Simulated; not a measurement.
# Al11Be4, r2SCAN: a self-consistent calculation at fixed positions

Program: an electronic-structure code (development build), plane waves with its own PAW datasets. The cell is a known structure type with other elements put in, at an estimated volume. It was generated, and needn't be a real material.

## Input

Lengths are in Å, energies in eV and positions fractional. Keys for the starting density, mixing and convergence are left out.

```yaml
crystal:
  lattice:
    - [4.921997, 0.0, 0.0]
    - [-2.231592, 8.282132, 0.0]
    - [-0.886703, -0.181587, 4.794807]
  atoms:
    - { symbol: Al, position: [0.7196, 0.3702, 0.1802] }
    - { symbol: Al, position: [0.2804, 0.6298, 0.8198] }
    - { symbol: Al, position: [0.0, 0.0, 0.0] }
    - { symbol: Al, position: [0.8932, 0.1242, 0.4833] }
    - { symbol: Al, position: [0.1068, 0.8758, 0.5167] }
    - { symbol: Be, position: [0.85543, 0.39943, 0.69743] }
    - { symbol: Be, position: [0.14457, 0.60057, 0.30257] }
    - { symbol: Al, position: [0.1705, 0.3214, 0.0547] }
    - { symbol: Al, position: [0.8295, 0.6786, 0.9453] }
    - { symbol: Al, position: [0.5327, 0.1255, 0.8439] }
    - { symbol: Al, position: [0.4673, 0.8745, 0.1561] }
    - { symbol: Be, position: [0.38915, 0.13307, 0.33365] }
    - { symbol: Be, position: [0.61085, 0.86693, 0.66635] }
    - { symbol: Al, position: [0.3316, 0.3717, 0.5738] }
    - { symbol: Al, position: [0.6684, 0.6283, 0.4262] }
kpoints:
  mp_grid: { grid: [4, 2, 4], shift: [0.0, 0.5, 0.5] }
magnetization:
  spin_polarized: false
scf:
  occupations: { method: fermi_dirac, width: 0.0351 }
  lower_state_search: "off"
hamiltonian:
  pseudopotentials: { kind: paw }
  xc: r2scan
basis:
  ecutwfc: 500
```

## Result

- Free energy: -6314.1532 eV per cell, -420.9435 eV per atom (its zero depends on the PAW datasets)
- Energy extrapolated to zero smearing: -6314.1452 eV per cell
- Valence electrons: 41
- k-points at the start of the run: 16
- Spin: not polarised

Electrons near each atom are the smooth valence density's integral over a sphere (radii in Å: Al 1.40, Be 1.31). The spheres may overlap, only waves up to 11 Å⁻¹ are summed, and the values aren't ionic charges.

| Atom | Electrons |
|---|---|
| Al 1 | 2.45 |
| Al 2 | 2.45 |
| Al 3 | 2.45 |
| Al 4 | 2.33 |
| Al 5 | 2.33 |
| Be 6 | 2.05 |
| Be 7 | 2.05 |
| Al 8 | 2.46 |
| Al 9 | 2.46 |
| Al 10 | 2.33 |
| Al 11 | 2.33 |
| Be 12 | 2.21 |
| Be 13 | 2.21 |
| Al 14 | 2.45 |
| Al 15 | 2.45 |

Long-wave Fourier components of the smooth valence density, as its integral over the cell times exp(-iG·r), in electrons:

| h k l | d, Å | Re | Im |
|---|---|---|---|
| 0 1 0 | 8.276 | 0.04 | 0.00 |
| 0 0 1 | 4.795 | -0.36 | 0.00 |
| 1 0 0 | 4.670 | -0.08 | 0.00 |
| 1 -1 0 | 4.619 | -0.12 | 0.00 |
| 0 1 -1 | 4.219 | 0.68 | 0.00 |
| 0 2 0 | 4.138 | -0.15 | 0.00 |
| 0 1 1 | 4.082 | -0.44 | 0.00 |
| 1 0 -1 | 3.706 | 0.99 | 0.00 |
| 1 1 0 | 3.675 | -0.87 | 0.00 |
| 1 -1 -1 | 3.634 | 0.47 | 0.00 |
| 1 -2 0 | 3.602 | 0.71 | 0.00 |
| 0 2 -1 | 3.193 | 0.33 | 0.00 |
| 1 1 -1 | 3.177 | -0.07 | 0.00 |
| 1 -1 1 | 3.086 | -1.25 | 0.00 |

This state isn't known to be the ground state.
